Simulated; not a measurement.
# Ho6S8, PBE: a self-consistent calculation at fixed positions

Program: an electronic-structure code (development build), plane waves with its own PAW datasets. The cell is a known structure type with other elements put in, then strained and with its atoms displaced. It was generated, and needn't be a real material.

## Input

Lengths are in Å, energies in eV and positions fractional. Keys for the starting density, mixing and convergence are left out.

```yaml
crystal:
  lattice:
    - [-4.109525, 4.147135, 3.968909]
    - [4.233098, -4.278646, 4.223993]
    - [4.195855, 4.364976, -4.10042]
  atoms:
    - { symbol: Ho, position: [0.25701, 0.621259, 0.373422] }
    - { symbol: Ho, position: [0.382829, 0.253799, 0.62087] }
    - { symbol: Ho, position: [0.751865, 0.883055, 0.127305] }
    - { symbol: Ho, position: [0.130581, 0.757938, 0.893837] }
    - { symbol: Ho, position: [0.621792, 0.382345, 0.258023] }
    - { symbol: Ho, position: [0.879565, 0.11698, 0.759627] }
    - { symbol: S, position: [0.169374, 0.161627, 0.171121] }
    - { symbol: S, position: [0.832844, 0.516815, 0.001455] }
    - { symbol: S, position: [0.495524, 0.986331, 0.327245] }
    - { symbol: S, position: [0.003204, 0.829031, 0.500382] }
    - { symbol: S, position: [0.346894, 0.508288, 0.00382] }
    - { symbol: S, position: [0.663976, 0.663874, 0.668585] }
    - { symbol: S, position: [0.99267, 0.330622, 0.499559] }
    - { symbol: S, position: [0.506136, 0.998088, 0.841215] }
kpoints:
  mp_grid: { grid: [3, 3, 3], shift: [0.5, 0.5, 0.5] }
magnetization:
  spin_polarized: false
scf:
  occupations: { method: fermi_dirac }
  lower_state_search: "off"
hamiltonian:
  pseudopotentials: { kind: paw }
  xc: pbe
basis:
  ecutwfc: 420
```

## Result

- Free energy: -75145.7132 eV per cell, -5367.5509 eV per atom (its zero depends on the PAW datasets)
- Energy extrapolated to zero smearing: -75143.6948 eV per cell
- Valence electrons: 174
- k-points at the start of the run: 14
- Spin: not polarised

Electrons near each atom are the smooth valence density's integral over a sphere (radii in Å: Ho 1.40, S 1.32). The spheres may overlap, only waves up to 11 Å⁻¹ are summed, and the values aren't ionic charges.

| Atom | Electrons |
|---|---|
| Ho 1 | 18.87 |
| Ho 2 | 18.87 |
| Ho 3 | 18.92 |
| Ho 4 | 18.90 |
| Ho 5 | 18.89 |
| Ho 6 | 18.86 |
| S 7 | 5.43 |
| S 8 | 5.38 |
| S 9 | 5.39 |
| S 10 | 5.35 |
| S 11 | 5.38 |
| S 12 | 5.40 |
| S 13 | 5.35 |
| S 14 | 5.37 |

Long-wave Fourier components of the smooth valence density, as its integral over the cell times exp(-iG·r), in electrons:

| h k l | d, Å | Re | Im |
|---|---|---|---|
| 0 0 1 | 6.050 | 1.56 | -2.73 |
| 0 1 -1 | 5.996 | 2.35 | 1.27 |
| 0 1 0 | 5.962 | 0.89 | 1.64 |
| 1 -1 0 | 5.924 | 3.20 | 0.58 |
| 1 0 0 | 5.807 | -2.06 | -0.10 |
| 1 0 -1 | 5.785 | 4.42 | -0.97 |
| 1 -1 1 | 4.254 | -1.25 | 1.46 |
| 1 -1 -1 | 4.212 | -1.60 | -0.03 |
| 1 1 -1 | 4.094 | 0.91 | 0.44 |
| 0 1 -2 | 3.489 | 17.5 | 37.0 |
| 1 -2 1 | 3.477 | -21.4 | -31.4 |
| 0 1 1 | 3.469 | 23.3 | 38.5 |
| 1 -2 0 | 3.459 | 18.5 | 38.7 |
| 1 0 1 | 3.449 | 20.5 | 34.5 |

This state isn't known to be the ground state.
